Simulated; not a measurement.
# Ba2Mg2F7, a composed functional: a self-consistent calculation at fixed positions

Program: an electronic-structure code (development build), plane waves with its own PAW datasets. The cell is a crystal's, with a point defect. It was generated, and needn't be a real material.

## Input

Lengths are in Å, energies in eV and positions fractional. Keys for the starting density, mixing and convergence are left out.

```yaml
crystal:
  lattice:
    - [4.105723, -0.033685, 0.009317]
    - [2.11209, -7.072304, -5.5e-05]
    - [-0.013138, -0.00378, -5.777279]
  atoms:
    - { symbol: Ba, position: [0.825429, 0.293774, 0.512744] }
    - { symbol: Ba, position: [0.145262, 0.6822, 0.934342] }
    - { symbol: Mg, position: [0.41307, 0.169881, 0.999236] }
    - { symbol: Mg, position: [0.644565, 0.830013, 0.460864] }
    - { symbol: F, position: [0.302791, 0.392806, 0.191287] }
    - { symbol: F, position: [0.704932, 0.604554, 0.647711] }
    - { symbol: F, position: [0.329818, 0.358704, 0.780413] }
    - { symbol: F, position: [0.729683, 0.659226, 0.225037] }
    - { symbol: F, position: [0.524322, 0.031569, 0.25635] }
    - { symbol: F, position: [0.538655, 0.927117, 0.768632] }
    - { symbol: F, position: [0.945427, 0.163407, 0.023452] }
kpoints:
  mp_grid: { grid: [5, 3, 3], shift: [0.5, 0.0, 0.5] }
magnetization:
  spin_polarized: false
scf:
  occupations: { method: methfessel_paxton, width: 0.0129 }
  lower_state_search: "off"
hamiltonian:
  pseudopotentials: { kind: paw }
  xc: { exchange: rpbe, correlation: lyp }
total_charge: -2
basis:
  ecutwfc: 420
```

## Result

- Free energy: -21437.7495 eV per cell, -1948.8863 eV per atom (its zero depends on the PAW datasets)
- Energy extrapolated to zero smearing: -21437.7495 eV per cell
- Valence electrons: 91
- k-points at the start of the run: 23
- Spin: not polarised

Electrons near each atom are the smooth valence density's integral over a sphere (radii in Å: Ba 1.40, Mg 1.40, F 0.96). The spheres may overlap, only waves up to 11 Å⁻¹ are summed, and the values aren't ionic charges.

| Atom | Electrons |
|---|---|
| Ba 1 | 7.59 |
| Ba 2 | 7.57 |
| Mg 3 | 10.57 |
| Mg 4 | 10.35 |
| F 5 | 6.80 |
| F 6 | 6.83 |
| F 7 | 6.84 |
| F 8 | 6.82 |
| F 9 | 6.86 |
| F 10 | 6.78 |
| F 11 | 6.78 |

Long-wave Fourier components of the smooth valence density, as its integral over the cell times exp(-iG·r), in electrons:

| h k l | d, Å | Re | Im |
|---|---|---|---|
| 0 1 0 | 7.055 | 1.13 | -3.94 |
| 0 0 1 | 5.777 | 7.05 | -0.69 |
| 0 1 1 | 4.473 | 1.49 | -15.6 |
| 0 1 -1 | 4.467 | 4.28 | -9.64 |
| 1 1 0 | 3.959 | -26.4 | 2.63 |
| 1 0 0 | 3.924 | -19.5 | 7.63 |
| 0 2 0 | 3.527 | -9.48 | -3.29 |
| 1 1 -1 | 3.272 | 1.03 | 8.22 |
| 1 1 1 | 3.260 | 4.29 | 16.6 |
| 1 0 -1 | 3.253 | -0.34 | -19.0 |
| 1 0 1 | 3.239 | 6.12 | -18.9 |
| 1 2 0 | 3.119 | 1.25 | -10.6 |
| 1 -1 0 | 3.068 | 7.16 | 6.21 |
| 0 2 1 | 3.012 | -8.33 | -15.5 |

This state isn't known to be the ground state.
